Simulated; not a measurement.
# Tm2CoAlC, PBE: a self-consistent calculation at fixed positions

Program: an electronic-structure code (development build), plane waves with its own PAW datasets. The cell is a crystal's, with a point defect. It was generated, and needn't be a real material.

## Input

Lengths are in Å, energies in eV and positions fractional. Keys for the starting density, mixing and convergence are left out.

```yaml
crystal:
  lattice:
    - [-2.031196, 2.979142, 4.253909]
    - [3.975079, 0.049531, -0.075323]
    - [2.104746, 3.081088, -4.290353]
  atoms:
    - { symbol: Tm, position: [0.187881, 0.696816, 0.814342] }
    - { symbol: Tm, position: [0.806223, 0.311636, 0.1925] }
    - { symbol: Co, position: [0.298526, 0.026073, 0.293091] }
    - { symbol: Al, position: [0.499242, 0.503177, 0.506934] }
    - { symbol: C, position: [0.003568, 0.000752, 0.999572] }
kpoints:
  mp_grid: { grid: [4, 5, 4], shift: [0.0, 0.0, 0.5] }
magnetization:
  spin_polarized: false
scf:
  occupations: { method: fermi_dirac }
  lower_state_search: "off"
hamiltonian:
  pseudopotentials: { kind: paw }
  xc: pbe
basis:
  ecutwfc: 420
```

## Result

- Free energy: -31737.2056 eV per cell, -6347.4411 eV per atom (its zero depends on the PAW datasets)
- Energy extrapolated to zero smearing: -31736.8268 eV per cell
- Valence electrons: 70
- k-points at the start of the run: 40
- Spin: not polarised

Electrons near each atom are the smooth valence density's integral over a sphere (radii in Å: Tm 1.40, Co 1.39, Al 1.40, C 1.06). The spheres may overlap, only waves up to 11 Å⁻¹ are summed, and the values aren't ionic charges.

| Atom | Electrons |
|---|---|
| Tm 1 | 20.88 |
| Tm 2 | 20.88 |
| Co 3 | 17.17 |
| Al 4 | 2.11 |
| C 5 | 3.66 |

Long-wave Fourier components of the smooth valence density, as its integral over the cell times exp(-iG·r), in electrons:

| h k l | d, Å | Re | Im |
|---|---|---|---|
| 0 0 1 | 4.954 | 12.2 | -14.8 |
| 1 0 0 | 4.900 | 11.2 | -14.2 |
| 1 0 -1 | 4.232 | -7.81 | -1.60 |
| 1 -1 -1 | 3.649 | 2.27 | 0.77 |
| 0 1 0 | 3.545 | 3.25 | -1.90 |
| 0 1 1 | 3.359 | -35.7 | -10.5 |
| 1 -1 0 | 3.285 | -31.6 | -14.6 |
| 1 0 1 | 3.029 | 24.1 | 6.82 |
| 1 -1 -2 | 2.682 | 18.6 | 12.6 |
| 2 -1 -1 | 2.627 | 21.0 | -9.65 |
| 1 1 0 | 2.583 | 18.3 | -10.4 |
| 1 0 -2 | 2.569 | -26.9 | 9.36 |
| 0 1 -1 | 2.564 | 21.9 | 11.2 |
| 2 0 -1 | 2.546 | -27.7 | -12.2 |

This state isn't known to be the ground state.
